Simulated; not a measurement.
# O12Re4, a composed functional: a self-consistent calculation at fixed positions

Program: an electronic-structure code (development build), plane waves with its own PAW datasets. The cell is disordered. It was generated, and needn't be a real material.

## Input

Lengths are in Å, energies in eV and positions fractional. Keys for the starting density, mixing and convergence are left out.

```yaml
crystal:
  lattice:
    - [6.149071, 0.353328, 0.934954]
    - [0.519239, 6.009967, 0.327298]
    - [0.883827, -0.276309, 6.067737]
  atoms:
    - { symbol: O, position: [0.849306, 0.207176, 0.510811] }
    - { symbol: O, position: [0.641745, 0.194022, 0.836974] }
    - { symbol: O, position: [0.835412, 0.433433, 0.25804] }
    - { symbol: O, position: [0.027393, 0.056404, 0.168325] }
    - { symbol: O, position: [0.469572, 0.388964, 0.182351] }
    - { symbol: O, position: [0.693748, 0.519342, 0.935229] }
    - { symbol: O, position: [0.141034, 0.716371, 0.928967] }
    - { symbol: O, position: [0.846391, 0.761613, 0.183821] }
    - { symbol: O, position: [0.168039, 0.330199, 0.171307] }
    - { symbol: O, position: [0.662542, 0.877754, 0.745594] }
    - { symbol: O, position: [0.695627, 0.159722, 0.263621] }
    - { symbol: O, position: [0.011442, 0.436291, 0.939706] }
    - { symbol: Re, position: [0.428189, 0.860012, 0.170671] }
    - { symbol: Re, position: [0.496671, 0.527401, 0.617013] }
    - { symbol: Re, position: [0.260634, 0.080007, 0.727424] }
    - { symbol: Re, position: [0.012045, 0.591187, 0.541445] }
kpoints:
  mp_grid: { grid: [3, 3, 3], shift: [0.0, 0.5, 0.0] }
magnetization:
  spin_polarized: false
scf:
  occupations: { method: cold, width: 0.053 }
  lower_state_search: "off"
hamiltonian:
  pseudopotentials: { kind: paw }
  xc:
    exchange: { pbe: { weight: 1.0, kappa: 1.082, mu: 0.1008 } }
    correlation: lda
basis:
  ecutwfc: 420
```

## Result

- Free energy: -49824.6370 eV per cell, -3114.0398 eV per atom (its zero depends on the PAW datasets)
- Energy extrapolated to zero smearing: -49824.6353 eV per cell
- Valence electrons: 132
- k-points at the start of the run: 14
- Spin: not polarised

Electrons near each atom are the smooth valence density's integral over a sphere (radii in Å: O 0.95, Re 1.40). The spheres may overlap, only waves up to 11 Å⁻¹ are summed, and the values aren't ionic charges.

| Atom | Electrons |
|---|---|
| O 1 | 5.22 |
| O 2 | 5.21 |
| O 3 | 5.26 |
| O 4 | 5.22 |
| O 5 | 5.21 |
| O 6 | 5.26 |
| O 7 | 5.26 |
| O 8 | 5.22 |
| O 9 | 5.23 |
| O 10 | 5.29 |
| O 11 | 5.19 |
| O 12 | 5.25 |
| Re 13 | 12.70 |
| Re 14 | 12.80 |
| Re 15 | 12.75 |
| Re 16 | 12.75 |

Long-wave Fourier components of the smooth valence density, as the integral over the cell of the density times exp(-iG·r), in electrons:

| h k l | d, Å | Re | Im |
|---|---|---|---|
| 0 1 0 | 5.972 | -11.5 | -1.84 |
| 1 0 0 | 5.899 | -1.32 | 2.57 |
| 0 0 1 | 5.877 | 4.31 | -0.53 |
| 1 0 1 | 4.934 | 3.73 | -8.35 |
| 1 1 0 | 4.551 | -3.31 | -10.1 |
| 0 1 -1 | 4.238 | 8.82 | 3.36 |
| 0 1 1 | 4.141 | 6.16 | -0.46 |
| 1 1 1 | 4.018 | -5.98 | -7.41 |
| 1 -1 0 | 3.914 | -9.82 | -6.54 |
| 1 0 -1 | 3.668 | -7.66 | 1.73 |
| 1 -1 1 | 3.620 | 7.23 | 2.78 |
| 1 1 -1 | 3.287 | -2.62 | -2.39 |
| 2 0 1 | 3.006 | 9.77 | -15.7 |
| 1 0 2 | 2.997 | 6.57 | 8.29 |

This state isn't known to be the ground state.
